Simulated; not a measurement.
# Mo2Te8, PBE: a self-consistent calculation at fixed positions

Program: an electronic-structure code (development build), plane waves with its own PAW datasets. The cell is a known structure type with other elements put in, then strained and with its atoms displaced. It was generated, and needn't be a real material.

## Input

Lengths are in Å, energies in eV and positions fractional. Keys for the starting density, mixing and convergence are left out.

```yaml
crystal:
  lattice:
    - [6.390297, -0.010337, -0.026634]
    - [-0.010337, 6.377092, 0.00446]
    - [-0.02784, 0.004662, 6.685267]
  atoms:
    - { symbol: Mo, position: [0.988934, 0.012377, 0.219467], spin: 2.0 }
    - { symbol: Mo, position: [0.001322, 0.99734, 0.745508], spin: 2.0 }
    - { symbol: Te, position: [0.124348, 0.319016, 0.994573] }
    - { symbol: Te, position: [0.691297, 0.140055, 0.997868] }
    - { symbol: Te, position: [0.871183, 0.641799, 0.985983] }
    - { symbol: Te, position: [0.30751, 0.879494, 0.986864] }
    - { symbol: Te, position: [0.872256, 0.341628, 0.488844] }
    - { symbol: Te, position: [0.313009, 0.149017, 0.507467] }
    - { symbol: Te, position: [0.170745, 0.700602, 0.518252] }
    - { symbol: Te, position: [0.689892, 0.855859, 0.489944] }
kpoints:
  mp_grid: { grid: [3, 3, 3], shift: [0.5, 0.5, 0.0] }
magnetization:
  spin_polarized: true
scf:
  occupations: { method: gaussian, width: 0.015 }
hamiltonian:
  pseudopotentials: { kind: paw }
  xc: pbe
basis:
  ecutwfc: 420
```

## Result

- Free energy: -65750.6031 eV per cell, -6575.0603 eV per atom (its zero depends on the PAW datasets)
- Energy extrapolated to zero smearing: -65750.6030 eV per cell
- Valence electrons: 156
- k-points at the start of the run: 14
- Spin: collinear, with every site's spin moment under 0.01 μB

Electrons near each atom are the smooth valence density's integral over a sphere (radii in Å: Mo 1.40, Te 1.40). The spheres may overlap, only waves up to 11 Å⁻¹ are summed, and the values aren't ionic charges.

| Atom | Electrons |
|---|---|
| Mo 1 | 12.79 |
| Mo 2 | 12.83 |
| Te 3 | 14.30 |
| Te 4 | 14.24 |
| Te 5 | 14.17 |
| Te 6 | 14.21 |
| Te 7 | 14.09 |
| Te 8 | 14.11 |
| Te 9 | 14.13 |
| Te 10 | 14.12 |

Long-wave Fourier components of the smooth valence density, as its integral over the cell times exp(-iG·r), in electrons:

| h k l | d, Å | Re | Im |
|---|---|---|---|
| 0 0 1 | 6.685 | 2.07 | 3.68 |
| 1 0 0 | 6.390 | 39.5 | -1.10 |
| 0 1 0 | 6.377 | 33.5 | -2.37 |
| 1 0 -1 | 4.639 | 0.81 | 1.22 |
| 0 1 1 | 4.617 | -1.84 | -3.89 |
| 0 1 -1 | 4.611 | 4.17 | -4.10 |
| 1 0 1 | 4.600 | 9.28 | 3.17 |
| 1 -1 0 | 4.521 | -7.42 | -0.69 |
| 1 1 0 | 4.507 | -4.22 | -6.40 |
| 1 -1 -1 | 3.757 | -7.29 | -0.75 |
| 1 1 -1 | 3.745 | 1.92 | -1.37 |
| 1 -1 1 | 3.733 | 0.73 | -2.70 |
| 1 1 1 | 3.728 | 0.43 | -1.04 |
| 0 0 2 | 3.342 | 64.4 | 0.15 |

This state isn't known to be the ground state.
